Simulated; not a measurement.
# MnGa15N16, PBE: a self-consistent calculation at fixed positions

Program: an electronic-structure code (development build), plane waves with its own PAW datasets. The cell is a crystal's, with a point defect. It was generated, and needn't be a real material.

## Input

Lengths are in Å, energies in eV and positions fractional. Keys for the starting density, mixing and convergence are left out.

```yaml
crystal:
  lattice:
    - [6.35731859, 0.0, 0.0]
    - [-3.1786593, 5.5055994, 0.0]
    - [0.0, 0.0, 10.26706952]
  atoms:
    - { symbol: Mn, position: [0.166666667, 0.833333333, 0.0], spin: 5.0 }
    - { symbol: Ga, position: [0.166666667, 0.833333333, 0.5] }
    - { symbol: Ga, position: [0.166666667, 0.333333333, 0.0] }
    - { symbol: Ga, position: [0.166666667, 0.333333333, 0.5] }
    - { symbol: Ga, position: [0.666666667, 0.833333333, 0.0] }
    - { symbol: Ga, position: [0.666666667, 0.833333333, 0.5] }
    - { symbol: Ga, position: [0.666666667, 0.333333333, 0.0] }
    - { symbol: Ga, position: [0.666666667, 0.333333333, 0.5] }
    - { symbol: Ga, position: [0.333333333, 0.666666667, 0.25] }
    - { symbol: Ga, position: [0.333333333, 0.666666667, 0.75] }
    - { symbol: Ga, position: [0.333333333, 0.166666667, 0.25] }
    - { symbol: Ga, position: [0.333333333, 0.166666667, 0.75] }
    - { symbol: Ga, position: [0.833333333, 0.666666667, 0.25] }
    - { symbol: Ga, position: [0.833333333, 0.666666667, 0.75] }
    - { symbol: Ga, position: [0.833333333, 0.166666667, 0.25] }
    - { symbol: Ga, position: [0.833333333, 0.166666667, 0.75] }
    - { symbol: "N", position: [0.166666667, 0.833333333, 0.186357352] }
    - { symbol: "N", position: [0.166666667, 0.833333333, 0.6895] }
    - { symbol: "N", position: [0.166666667, 0.333333333, 0.1895] }
    - { symbol: "N", position: [0.166666667, 0.333333333, 0.6895] }
    - { symbol: "N", position: [0.666666667, 0.833333333, 0.1895] }
    - { symbol: "N", position: [0.666666667, 0.833333333, 0.6895] }
    - { symbol: "N", position: [0.666666667, 0.333333333, 0.1895] }
    - { symbol: "N", position: [0.666666667, 0.333333333, 0.6895] }
    - { symbol: "N", position: [0.333333333, 0.666666667, 0.4395] }
    - { symbol: "N", position: [0.330557741, 0.669442259, 0.94050754] }
    - { symbol: "N", position: [0.333333333, 0.166666667, 0.4395] }
    - { symbol: "N", position: [0.330557741, 0.161115482, 0.94050754] }
    - { symbol: "N", position: [0.833333333, 0.666666667, 0.4395] }
    - { symbol: "N", position: [0.838884518, 0.669442259, 0.94050754] }
    - { symbol: "N", position: [0.833333333, 0.166666667, 0.4395] }
    - { symbol: "N", position: [0.833333333, 0.166666667, 0.9395] }
kpoints:
  mp_grid: { grid: [3, 3, 2], shift: [0.0, 0.0, 0.0] }
magnetization:
  spin_polarized: true
scf:
  occupations: { method: gaussian, width: 0.0526 }
hamiltonian:
  pseudopotentials: { kind: paw }
  xc: pbe
basis:
  ecutwfc: 420
total_charge: -1
```

## Result

- Free energy: -66788.1936 eV per cell, -2087.1311 eV per atom (its zero depends on the PAW datasets)
- Energy extrapolated to zero smearing: -66788.1920 eV per cell
- Valence electrons: 291
- k-points at the start of the run: 6
- Spin: collinear

Electrons near each atom are the smooth valence density's integral over a sphere (radii in Å: Mn 1.40, Ga 1.40, N 1.02). The spheres may overlap, only waves up to 11 Å⁻¹ are summed, and the values aren't ionic charges. The spin moments are the program's own, from other spheres that don't overlap.

| Atom | Electrons | Spin moment, μB |
|---|---|---|
| Mn 1 | 15.55 | 3.31 |
| Ga 2 | 13.08 | 0.00 |
| Ga 3 | 13.04 | 0.01 |
| Ga 4 | 13.09 | 0.00 |
| Ga 5 | 13.04 | 0.01 |
| Ga 6 | 13.09 | 0.00 |
| Ga 7 | 13.04 | 0.01 |
| Ga 8 | 13.09 | 0.00 |
| Ga 9 | 13.06 | 0.01 |
| Ga 10 | 13.05 | 0.01 |
| Ga 11 | 13.06 | 0.01 |
| Ga 12 | 13.05 | 0.01 |
| Ga 13 | 13.06 | 0.01 |
| Ga 14 | 13.05 | 0.01 |
| Ga 15 | 13.08 | 0.00 |
| Ga 16 | 13.08 | 0.00 |
| N 17 | 5.04 | 0.03 |
| N 18 | 5.04 | 0.00 |
| N 19 | 5.04 | 0.00 |
| N 20 | 5.04 | 0.01 |
| N 21 | 5.04 | 0.00 |
| N 22 | 5.04 | 0.01 |
| N 23 | 5.04 | 0.00 |
| N 24 | 5.04 | 0.01 |
| N 25 | 5.04 | 0.01 |
| N 26 | 5.04 | 0.05 |
| N 27 | 5.04 | 0.01 |
| N 28 | 5.04 | 0.05 |
| N 29 | 5.04 | 0.01 |
| N 30 | 5.04 | 0.05 |
| N 31 | 5.04 | 0.01 |
| N 32 | 5.04 | 0.00 |

Long-wave Fourier components of the smooth valence density, as its integral over the cell times exp(-iG·r), in electrons:

| h k l | d, Å | Re | Im |
|---|---|---|---|
| 0 0 1 | 10.267 | 2.21 | -0.04 |
| 1 0 0 | 5.506 | 1.19 | -1.83 |
| 1 -1 0 | 5.506 | -1.19 | -1.83 |
| 0 1 0 | 5.506 | 1.19 | 1.83 |
| 0 0 2 | 5.133 | 2.14 | -0.18 |
| 1 0 1 | 4.852 | 1.20 | -1.72 |
| 1 0 -1 | 4.852 | 1.11 | -1.90 |
| 1 -1 1 | 4.852 | -1.11 | -1.90 |
| 1 -1 -1 | 4.852 | -1.20 | -1.72 |
| 0 1 1 | 4.852 | 1.11 | 1.90 |
| 0 1 -1 | 4.852 | 1.20 | 1.72 |
| 1 0 2 | 3.755 | 0.97 | -1.54 |
| 1 0 -2 | 3.755 | 1.02 | -1.70 |
| 1 -1 2 | 3.755 | -1.02 | -1.70 |

This state isn't known to be the ground state.
